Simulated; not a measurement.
# Ag6TeCs2, revPBE: a self-consistent calculation at fixed positions

Program: an electronic-structure code (development build), plane waves with its own PAW datasets. The cell is a known structure type with other elements put in, at an estimated volume, with no exact symmetry. It was generated, and needn't be a real material.

## Input

Lengths are in Å, energies in eV and positions fractional. Keys for the starting density, mixing and convergence are left out.

```yaml
crystal:
  lattice:
    - [0.12770429, 5.02261182, 5.10711469]
    - [5.03584395, 0.21801372, 5.01680527]
    - [5.20725679, 5.10371624, 0.04660087]
  atoms:
    - { symbol: Ag, position: [0.743618, 0.232669, 0.258602] }
    - { symbol: Ag, position: [0.266076, 0.724145, 0.244133] }
    - { symbol: Ag, position: [0.234057, 0.758493, 0.748677] }
    - { symbol: Ag, position: [0.765936, 0.244908, 0.730454] }
    - { symbol: Ag, position: [0.257382, 0.247978, 0.729042] }
    - { symbol: Ag, position: [0.744323, 0.754817, 0.244246] }
    - { symbol: Te, position: [0.014039, 0.973171, 0.001469] }
    - { symbol: Cs, position: [0.237295, 0.284858, 0.239512] }
    - { symbol: Cs, position: [0.751298, 0.754414, 0.75557] }
kpoints:
  mp_grid: { grid: [3, 3, 3], shift: [0.5, 0.0, 0.5] }
magnetization:
  spin_polarized: false
scf:
  occupations: { method: fermi_dirac }
  lower_state_search: "off"
hamiltonian:
  pseudopotentials: { kind: paw }
  xc: revpbe
basis:
  ecutwfc: 420
```

## Result

- Free energy: -63914.0761 eV per cell, -7101.5640 eV per atom (its zero depends on the PAW datasets)
- Energy extrapolated to zero smearing: -63914.0079 eV per cell
- Valence electrons: 148
- k-points at the start of the run: 14
- Spin: not polarised

Electrons near each atom are the smooth valence density's integral over a sphere (radii in Å: Ag 1.40, Te 1.40, Cs 1.40). The spheres may overlap, only waves up to 11 Å⁻¹ are summed, and the values aren't ionic charges.

| Atom | Electrons |
|---|---|
| Ag 1 | 18.01 |
| Ag 2 | 18.09 |
| Ag 3 | 18.14 |
| Ag 4 | 18.02 |
| Ag 5 | 18.01 |
| Ag 6 | 18.08 |
| Te 7 | 14.59 |
| Cs 8 | 6.73 |
| Cs 9 | 6.73 |

Long-wave Fourier components of the smooth valence density, as its integral over the cell times exp(-iG·r), in electrons:

| h k l | d, Å | Re | Im |
|---|---|---|---|
| 1 1 1 | 5.943 | 15.9 | 1.12 |
| 0 0 1 | 5.868 | 10.0 | -0.35 |
| 1 0 0 | 5.743 | 13.5 | -1.07 |
| 0 1 0 | 5.606 | 13.2 | 2.20 |
| 0 1 1 | 5.051 | 33.0 | 11.3 |
| 1 1 0 | 5.037 | 33.5 | 5.59 |
| 1 0 1 | 4.946 | 33.5 | 2.89 |
| 1 1 2 | 3.645 | -9.41 | -1.36 |
| 1 0 -1 | 3.584 | -9.56 | -5.88 |
| 2 1 1 | 3.579 | -9.67 | 2.48 |
| 1 2 1 | 3.549 | -10.1 | 1.28 |
| 0 1 -1 | 3.481 | -9.74 | 4.32 |
| 1 -1 0 | 3.433 | -9.29 | 2.86 |
| 0 1 2 | 3.091 | 5.46 | 0.88 |

This state isn't known to be the ground state.
